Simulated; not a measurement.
# BaMgIrLi2Ge2, PBE: a self-consistent calculation at fixed positions

Program: an electronic-structure code (development build), plane waves with its own PAW datasets. The cell is a crystal's, with a point defect. It was generated, and needn't be a real material.

## Input

Lengths are in Å, energies in eV and positions fractional. Keys for the starting density, mixing and convergence are left out.

```yaml
crystal:
  lattice:
    - [4.600084, 0.115514, 0.051547]
    - [-2.200004, 4.058218, 0.089649]
    - [0.0308, -2.491907, 8.872529]
  atoms:
    - { symbol: Ba, position: [0.012291, 0.992167, 0.004311] }
    - { symbol: Mg, position: [0.832964, 0.743455, 0.588578] }
    - { symbol: Ir, position: [0.103779, 0.260937, 0.379206] }
    - { symbol: Li, position: [0.426108, 0.851681, 0.281124] }
    - { symbol: Li, position: [0.554104, 0.119098, 0.712497] }
    - { symbol: Ge, position: [0.720507, 0.514004, 0.248669] }
    - { symbol: Ge, position: [0.24335, 0.463653, 0.719089] }
kpoints:
  mp_grid: { grid: [5, 5, 2], shift: [0.0, 0.5, 0.0] }
magnetization:
  spin_polarized: false
scf:
  occupations: { method: fermi_dirac }
  lower_state_search: "off"
hamiltonian:
  pseudopotentials: { kind: paw }
  xc: pbe
basis:
  ecutwfc: 420
```

## Result

- Free energy: -28809.1757 eV per cell, -4115.5965 eV per atom (its zero depends on the PAW datasets)
- Energy extrapolated to zero smearing: -28809.1046 eV per cell
- Valence electrons: 71
- k-points at the start of the run: 26
- Spin: not polarised

Electrons near each atom are the smooth valence density's integral over a sphere (radii in Å: Ba 1.40, Mg 1.40, Ir 1.40, Li 1.40, Ge 1.40). The spheres may overlap, only waves up to 11 Å⁻¹ are summed, and the values aren't ionic charges.

| Atom | Electrons |
|---|---|
| Ba 1 | 7.37 |
| Mg 2 | 8.80 |
| Ir 3 | 15.58 |
| Li 4 | 2.77 |
| Li 5 | 2.73 |
| Ge 6 | 12.72 |
| Ge 7 | 12.78 |

Long-wave Fourier components of the smooth valence density, as its integral over the cell times exp(-iG·r), in electrons:

| h k l | d, Å | Re | Im |
|---|---|---|---|
| 0 0 1 | 8.938 | -14.7 | -6.48 |
| 0 0 2 | 4.469 | -16.5 | 0.81 |
| 1 0 0 | 4.077 | 13.7 | -1.64 |
| 0 1 -1 | 4.027 | 13.7 | 2.13 |
| 0 1 0 | 3.990 | -15.1 | -5.61 |
| 1 -1 0 | 3.894 | 19.7 | 5.81 |
| 1 0 -1 | 3.868 | -15.9 | 3.91 |
| 1 -1 1 | 3.762 | -15.2 | -8.76 |
| 1 0 1 | 3.568 | 6.35 | -0.81 |
| 0 1 -2 | 3.419 | 5.64 | 0.81 |
| 1 -1 -1 | 3.404 | 4.69 | -4.00 |
| 0 1 1 | 3.352 | 0.60 | 3.11 |
| 1 0 -2 | 3.186 | 1.29 | -3.04 |
| 1 -1 2 | 3.156 | -4.00 | -2.06 |

This state isn't known to be the ground state.
